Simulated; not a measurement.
# As4S8Na4, r2SCAN: a self-consistent calculation at fixed positions

Program: an electronic-structure code (development build), plane waves with its own PAW datasets. The cell is strained, with displaced atoms. It was generated, and needn't be a real material.

## Input

Lengths are in Å, energies in eV and positions fractional. Keys for the starting density, mixing and convergence are left out.

```yaml
crystal:
  lattice:
    - [5.839652, -0.053136, 0.087418]
    - [-0.102387, 11.213603, 0.088512]
    - [-0.203019, 0.046281, 5.668037]
  atoms:
    - { symbol: As, position: [0.430728, 0.126025, 0.733853] }
    - { symbol: As, position: [0.56981, 0.654292, 0.732411] }
    - { symbol: As, position: [0.554086, 0.886685, 0.234379] }
    - { symbol: As, position: [0.442896, 0.364728, 0.317563] }
    - { symbol: S, position: [0.563434, 0.159751, 0.360095] }
    - { symbol: S, position: [0.45367, 0.664262, 0.111514] }
    - { symbol: S, position: [0.482897, 0.842964, 0.593797] }
    - { symbol: S, position: [0.497908, 0.348452, 0.901207] }
    - { symbol: Na, position: [0.971327, 0.139102, 0.239203] }
    - { symbol: Na, position: [0.014935, 0.642361, 0.24117] }
    - { symbol: Na, position: [0.039146, 0.873585, 0.726391] }
    - { symbol: Na, position: [0.018793, 0.388508, 0.762036] }
    - { symbol: S, position: [0.114627, 0.376831, 0.259167] }
    - { symbol: S, position: [0.911775, 0.888359, 0.196271] }
    - { symbol: S, position: [0.963304, 0.613945, 0.717152] }
    - { symbol: S, position: [0.081241, 0.124503, 0.782393] }
kpoints:
  mp_grid: { grid: [3, 2, 3], shift: [0.5, 0.5, 0.0] }
magnetization:
  spin_polarized: false
scf:
  occupations: { method: gaussian, width: 0.01 }
  lower_state_search: "off"
hamiltonian:
  pseudopotentials: { kind: paw }
  xc: r2scan
basis:
  ecutwfc: 500
```

## Result

- Free energy: -32667.8504 eV per cell, -2041.7406 eV per atom (its zero depends on the PAW datasets)
- Energy extrapolated to zero smearing: -32667.8504 eV per cell
- Valence electrons: 144
- k-points at the start of the run: 9
- Spin: not polarised

Electrons near each atom are the smooth valence density's integral over a sphere (radii in Å: As 1.40, S 1.32, Na 1.40). The spheres may overlap, only waves up to 11 Å⁻¹ are summed, and the values aren't ionic charges.

| Atom | Electrons |
|---|---|
| As 1 | 14.14 |
| As 2 | 14.00 |
| As 3 | 14.24 |
| As 4 | 14.35 |
| S 5 | 5.36 |
| S 6 | 5.28 |
| S 7 | 5.51 |
| S 8 | 5.22 |
| Na 9 | 8.35 |
| Na 10 | 8.27 |
| Na 11 | 8.25 |
| Na 12 | 8.29 |
| S 13 | 5.68 |
| S 14 | 5.47 |
| S 15 | 5.30 |
| S 16 | 5.50 |

Long-wave Fourier components of the smooth valence density, as the integral over the cell of the density times exp(-iG·r), in electrons:

| h k l | d, Å | Re | Im |
|---|---|---|---|
| 0 1 0 | 11.211 | 2.88 | 0.51 |
| 1 0 0 | 5.838 | -18.6 | -4.38 |
| 0 0 1 | 5.670 | -4.51 | -0.14 |
| 0 2 0 | 5.606 | -12.5 | 1.14 |
| 1 -1 0 | 5.216 | 11.7 | 2.63 |
| 1 1 0 | 5.141 | -18.1 | 3.54 |
| 0 1 1 | 5.093 | -4.41 | 0.68 |
| 0 1 -1 | 5.027 | 1.08 | 4.00 |
| 1 0 -1 | 4.110 | 1.86 | -0.56 |
| 1 -2 0 | 4.080 | 5.49 | 2.60 |
| 1 0 1 | 4.026 | 10.6 | 2.35 |
| 0 2 1 | 4.019 | 22.6 | -1.80 |
| 1 2 0 | 4.008 | 12.4 | -3.16 |
| 0 2 -1 | 3.955 | -20.0 | -2.10 |

This state isn't known to be the ground state.
